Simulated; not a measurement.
# Br8SbI3, a composed functional: a self-consistent calculation at fixed positions

Program: an electronic-structure code (development build), plane waves with its own PAW datasets. The cell is a known structure type with other elements put in, at an estimated volume, with no exact symmetry. It was generated, and needn't be a real material.

## Input

Lengths are in Å, energies in eV and positions fractional. Keys for the starting density, mixing and convergence are left out.

```yaml
crystal:
  lattice:
    - [7.29283805, -0.20793018, -0.05679778]
    - [0.86501075, 7.28777506, -0.21193421]
    - [0.93599948, -0.16887084, 7.6872796]
  atoms:
    - { symbol: Br, position: [0.482635, 0.230668, 0.908438] }
    - { symbol: Br, position: [0.523425, 0.741106, 0.076914] }
    - { symbol: Br, position: [0.822681, 0.179054, 0.456275] }
    - { symbol: Br, position: [0.159211, 0.76228, 0.493524] }
    - { symbol: Br, position: [0.736442, 0.684246, 0.43594] }
    - { symbol: Br, position: [0.257857, 0.29256, 0.578459] }
    - { symbol: Sb, position: [0.98966, 0.483809, 0.518897] }
    - { symbol: I, position: [0.967136, 0.005127, 0.003233] }
    - { symbol: I, position: [0.677153, 0.178133, 0.131896] }
    - { symbol: I, position: [0.33803, 0.775421, 0.839503] }
    - { symbol: Br, position: [0.129519, 0.467572, 0.191072] }
    - { symbol: Br, position: [0.872563, 0.553643, 0.779825] }
kpoints:
  mp_grid: { grid: [3, 3, 3], shift: [0.0, 0.5, 0.5] }
magnetization:
  spin_polarized: false
scf:
  occupations: { method: fermi_dirac, width: 0.1091 }
  lower_state_search: "off"
hamiltonian:
  pseudopotentials: { kind: paw }
  xc: { exchange: { b88: 0.59, rpbe: 0.41 }, correlation: lyp }
basis:
  ecutwfc: 420
```

## Result

- Free energy: -51409.9616 eV per cell, -4284.1635 eV per atom (its zero depends on the PAW datasets)
- Energy extrapolated to zero smearing: -51409.9587 eV per cell
- Valence electrons: 122
- k-points at the start of the run: 14
- Spin: not polarised

Electrons near each atom are the smooth valence density's integral over a sphere (radii in Å: Br 1.40, Sb 1.40, I 1.40). The spheres may overlap, only waves up to 11 Å⁻¹ are summed, and the values aren't ionic charges.

| Atom | Electrons |
|---|---|
| Br 1 | 6.14 |
| Br 2 | 6.12 |
| Br 3 | 6.08 |
| Br 4 | 6.14 |
| Br 5 | 6.18 |
| Br 6 | 6.15 |
| Sb 7 | 13.60 |
| I 8 | 15.17 |
| I 9 | 15.22 |
| I 10 | 15.07 |
| Br 11 | 6.09 |
| Br 12 | 6.43 |

Long-wave Fourier components of the smooth valence density, as its integral over the cell times exp(-iG·r), in electrons:

| h k l | d, Å | Re | Im |
|---|---|---|---|
| 0 0 1 | 7.687 | 11.5 | 2.29 |
| 0 1 0 | 7.304 | -1.08 | 0.70 |
| 1 0 0 | 7.216 | 15.0 | 5.03 |
| 1 0 1 | 5.600 | 0.36 | 1.82 |
| 0 1 -1 | 5.423 | 44.5 | 3.42 |
| 1 1 0 | 5.395 | 10.6 | 4.39 |
| 0 1 1 | 5.176 | 14.1 | -4.99 |
| 1 0 -1 | 4.978 | -34.8 | 4.75 |
| 1 -1 0 | 4.907 | -25.6 | 8.86 |
| 1 1 1 | 4.531 | 43.7 | 3.47 |
| 1 -1 1 | 4.362 | 14.3 | 4.87 |
| 1 1 -1 | 4.309 | 16.3 | 7.06 |
| 1 -1 -1 | 3.942 | -0.77 | 6.46 |
| 0 0 2 | 3.844 | 25.5 | -3.01 |

This state isn't known to be the ground state.
